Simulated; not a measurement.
# Na5SCoO2, r2SCAN: a self-consistent calculation at fixed positions

Program: an electronic-structure code (development build), plane waves with its own PAW datasets. The cell is strained, with displaced atoms. It was generated, and needn't be a real material.

## Input

Lengths are in Å, energies in eV and positions fractional. Keys for the starting density, mixing and convergence are left out.

```yaml
crystal:
  lattice:
    - [4.487232, 0.000284, 0.000614]
    - [0.000284, 4.489993, 0.001614]
    - [0.001075, 0.002827, 7.861846]
  atoms:
    - { symbol: Na, position: [0.042158, 0.964597, 0.486476] }
    - { symbol: S, position: [0.483946, 0.525665, 0.486105] }
    - { symbol: Na, position: [0.026194, 0.484138, 0.263396] }
    - { symbol: Na, position: [0.487712, 0.000554, 0.263572] }
    - { symbol: Na, position: [0.989924, 0.488133, 0.723861] }
    - { symbol: Na, position: [0.479502, 0.013365, 0.76135] }
    - { symbol: Co, position: [0.041884, 0.042717, 0.006062] }
    - { symbol: O, position: [0.016388, 0.99894, 0.222497] }
    - { symbol: O, position: [0.99961, 0.981666, 0.776682] }
kpoints:
  mp_grid: { grid: [4, 4, 3], shift: [0.0, 0.0, 0.0] }
magnetization:
  spin_polarized: false
scf:
  occupations: { method: gaussian, width: 0.2712 }
  lower_state_search: "off"
hamiltonian:
  pseudopotentials: { kind: paw }
  xc: r2scan
basis:
  ecutwfc: 500
```

## Result

- Free energy: -14621.6069 eV per cell, -1624.6230 eV per atom (its zero depends on the PAW datasets)
- Energy extrapolated to zero smearing: -14621.4484 eV per cell
- Valence electrons: 80
- k-points at the start of the run: 26
- Spin: not polarised

Electrons near each atom are the smooth valence density's integral over a sphere (radii in Å: Na 1.40, S 1.32, Co 1.39, O 0.95). The spheres may overlap, only waves up to 11 Å⁻¹ are summed, and the values aren't ionic charges.

| Atom | Electrons |
|---|---|
| Na 1 | 8.54 |
| S 2 | 5.34 |
| Na 3 | 8.46 |
| Na 4 | 8.48 |
| Na 5 | 8.40 |
| Na 6 | 8.43 |
| Co 7 | 17.34 |
| O 8 | 5.78 |
| O 9 | 5.69 |

Long-wave Fourier components of the smooth valence density, as its integral over the cell times exp(-iG·r), in electrons:

| h k l | d, Å | Re | Im |
|---|---|---|---|
| 0 0 1 | 7.862 | 2.10 | -1.87 |
| 0 1 0 | 4.490 | 28.1 | -2.85 |
| 1 0 0 | 4.487 | 28.0 | -9.18 |
| 0 0 2 | 3.931 | -13.3 | 1.94 |
| 0 1 1 | 3.900 | 13.6 | -6.55 |
| 0 1 -1 | 3.898 | 13.8 | -5.06 |
| 1 0 1 | 3.898 | 8.29 | -2.13 |
| 1 0 -1 | 3.897 | 12.6 | -0.79 |
| 1 1 0 | 3.174 | 3.06 | -8.19 |
| 1 -1 0 | 3.174 | 4.24 | -3.53 |
| 0 1 2 | 2.959 | 6.22 | 2.44 |
| 1 0 2 | 2.957 | 7.94 | -6.24 |
| 0 1 -2 | 2.957 | 7.64 | -3.09 |
| 1 0 -2 | 2.956 | 7.01 | 0.61 |

This state isn't known to be the ground state.
